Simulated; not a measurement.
# OBeTi3, LDA +U: a self-consistent calculation at fixed positions

Program: an electronic-structure code (development build), plane waves with its own PAW datasets. The cell is a known structure type with other elements put in, at an estimated volume. It was generated, and needn't be a real material.

## Input

Lengths are in Å, energies in eV and positions fractional. Keys for the starting density, mixing and convergence are left out.

```yaml
crystal:
  lattice:
    - [4.00148295, 0.0, 0.0]
    - [0.0, 4.00148295, 0.0]
    - [0.0, 0.0, 4.00148295]
  atoms:
    - { symbol: O, position: [0.5, 0.5, 0.5] }
    - { symbol: Be, position: [0.0, 0.0, 0.0] }
    - { symbol: Ti, position: [0.0, 0.5, 0.5] }
    - { symbol: Ti, position: [0.5, 0.0, 0.5] }
    - { symbol: Ti, position: [0.5, 0.5, 0.0] }
kpoints:
  mp_grid: { grid: [5, 5, 5], shift: [0.0, 0.0, 0.0] }
magnetization:
  spin_polarized: false
scf:
  occupations: { method: methfessel_paxton, width: 0.0173 }
  lower_state_search: "off"
hamiltonian:
  pseudopotentials: { kind: paw }
  xc: lda
  hubbard:
    projectors: all-electron-ortho-atomic
    sites: [{ species: Ti, l: d, u_eff: 2.62 }]
basis:
  ecutwfc: 420
```

## Result

- Free energy: -7989.2214 eV per cell, -1597.8443 eV per atom (its zero depends on the PAW datasets)
- Energy extrapolated to zero smearing: -7989.2214 eV per cell
- Valence electrons: 44
- k-points at the start of the run: 10
- Spin: not polarised

Electrons near each atom are the smooth valence density's integral over a sphere (radii in Å: O 0.95, Be 1.31, Ti 1.40). The spheres may overlap, only waves up to 11 Å⁻¹ are summed, and the values aren't ionic charges.

| Atom | Electrons |
|---|---|
| O 1 | 5.93 |
| Be 2 | 1.79 |
| Ti 3 | 11.36 |
| Ti 4 | 11.36 |
| Ti 5 | 11.36 |

Eigenvalues of the Hubbard occupation matrices (for one spin):

- Ti 3 3d: 0.24 0.30 0.30 0.35 0.35
- Ti 4 3d: 0.24 0.30 0.30 0.35 0.35
- Ti 5 3d: 0.24 0.30 0.30 0.35 0.35

Long-wave Fourier components of the smooth valence density, as its integral over the cell times exp(-iG·r), in electrons:

| h k l | d, Å | Re | Im |
|---|---|---|---|
| 0 0 1 | 4.002 | -12.7 | 0.00 |
| 0 1 0 | 4.002 | -12.7 | 0.00 |
| 1 0 0 | 4.002 | -12.7 | 0.00 |
| 0 1 1 | 2.829 | -2.28 | 0.00 |
| 0 1 -1 | 2.829 | -2.28 | 0.00 |
| 1 0 1 | 2.829 | -2.28 | 0.00 |
| 1 0 -1 | 2.829 | -2.28 | 0.00 |
| 1 1 0 | 2.829 | -2.28 | 0.00 |
| 1 -1 0 | 2.829 | -2.28 | 0.00 |
| 1 1 1 | 2.310 | 13.7 | 0.00 |
| 1 1 -1 | 2.310 | 13.7 | 0.00 |
| 1 -1 1 | 2.310 | 13.7 | 0.00 |
| 1 -1 -1 | 2.310 | 13.7 | 0.00 |
| 0 0 2 | 2.001 | 17.5 | 0.00 |

This state isn't known to be the ground state.
